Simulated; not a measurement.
# K2S2Rb2, r2SCAN: a self-consistent calculation at fixed positions

Program: an electronic-structure code (development build), plane waves with its own PAW datasets. The cell is a known structure type with other elements put in, at an estimated volume, with no exact symmetry. It was generated, and needn't be a real material.

## Input

Lengths are in Å, energies in eV and positions fractional. Keys for the starting density, mixing and convergence are left out.

```yaml
crystal:
  lattice:
    - [4.81129912, 0.01145331, -0.00188618]
    - [0.01145331, 4.8962074, -0.00163085]
    - [-0.00309317, -0.00267537, 8.18156728]
  atoms:
    - { symbol: K, position: [0.958615, 0.024516, 0.001122] }
    - { symbol: K, position: [0.52268, 0.538789, 0.038799] }
    - { symbol: S, position: [0.00088, 0.443726, 0.195313] }
    - { symbol: S, position: [0.556878, 0.949931, 0.826718] }
    - { symbol: Rb, position: [0.987201, 0.588339, 0.663931] }
    - { symbol: Rb, position: [0.542835, 0.044632, 0.352007] }
kpoints:
  mp_grid: { grid: [4, 4, 3], shift: [0.0, 0.5, 0.5] }
magnetization:
  spin_polarized: false
scf:
  occupations: { method: fermi_dirac, width: 0.0261 }
  lower_state_search: "off"
hamiltonian:
  pseudopotentials: { kind: paw }
  xc: r2scan
basis:
  ecutwfc: 500
```

## Result

- Free energy: -11457.4290 eV per cell, -1909.5715 eV per atom (its zero depends on the PAW datasets)
- Energy extrapolated to zero smearing: -11457.4290 eV per cell
- Valence electrons: 48
- k-points at the start of the run: 24
- Spin: not polarised

Electrons near each atom are the smooth valence density's integral over a sphere (radii in Å: K 1.40, S 1.32, Rb 1.40). The spheres may overlap, only waves up to 11 Å⁻¹ are summed, and the values aren't ionic charges.

| Atom | Electrons |
|---|---|
| K 1 | 8.11 |
| K 2 | 8.03 |
| S 3 | 5.38 |
| S 4 | 5.41 |
| Rb 5 | 7.47 |
| Rb 6 | 7.46 |

Long-wave Fourier components of the smooth valence density, as the integral over the cell of the density times exp(-iG·r), in electrons:

| h k l | d, Å | Re | Im |
|---|---|---|---|
| 0 0 1 | 8.182 | 11.8 | -1.87 |
| 0 1 0 | 4.896 | 0.88 | 2.04 |
| 1 0 0 | 4.811 | 0.36 | 6.52 |
| 0 1 -1 | 4.202 | 6.18 | -0.21 |
| 0 1 1 | 4.200 | -6.06 | 0.27 |
| 1 0 -1 | 4.149 | 0.26 | -1.18 |
| 1 0 1 | 4.146 | -0.30 | 5.26 |
| 0 0 2 | 4.091 | 1.90 | -1.85 |
| 1 1 0 | 3.440 | -4.19 | 2.23 |
| 1 -1 0 | 3.424 | -3.76 | 3.15 |
| 1 1 -1 | 3.172 | 13.6 | -2.53 |
| 1 1 1 | 3.170 | 10.7 | -5.70 |
| 1 -1 -1 | 3.158 | 10.9 | 5.48 |
| 1 -1 1 | 3.158 | 14.2 | 4.93 |

This state isn't known to be the ground state.
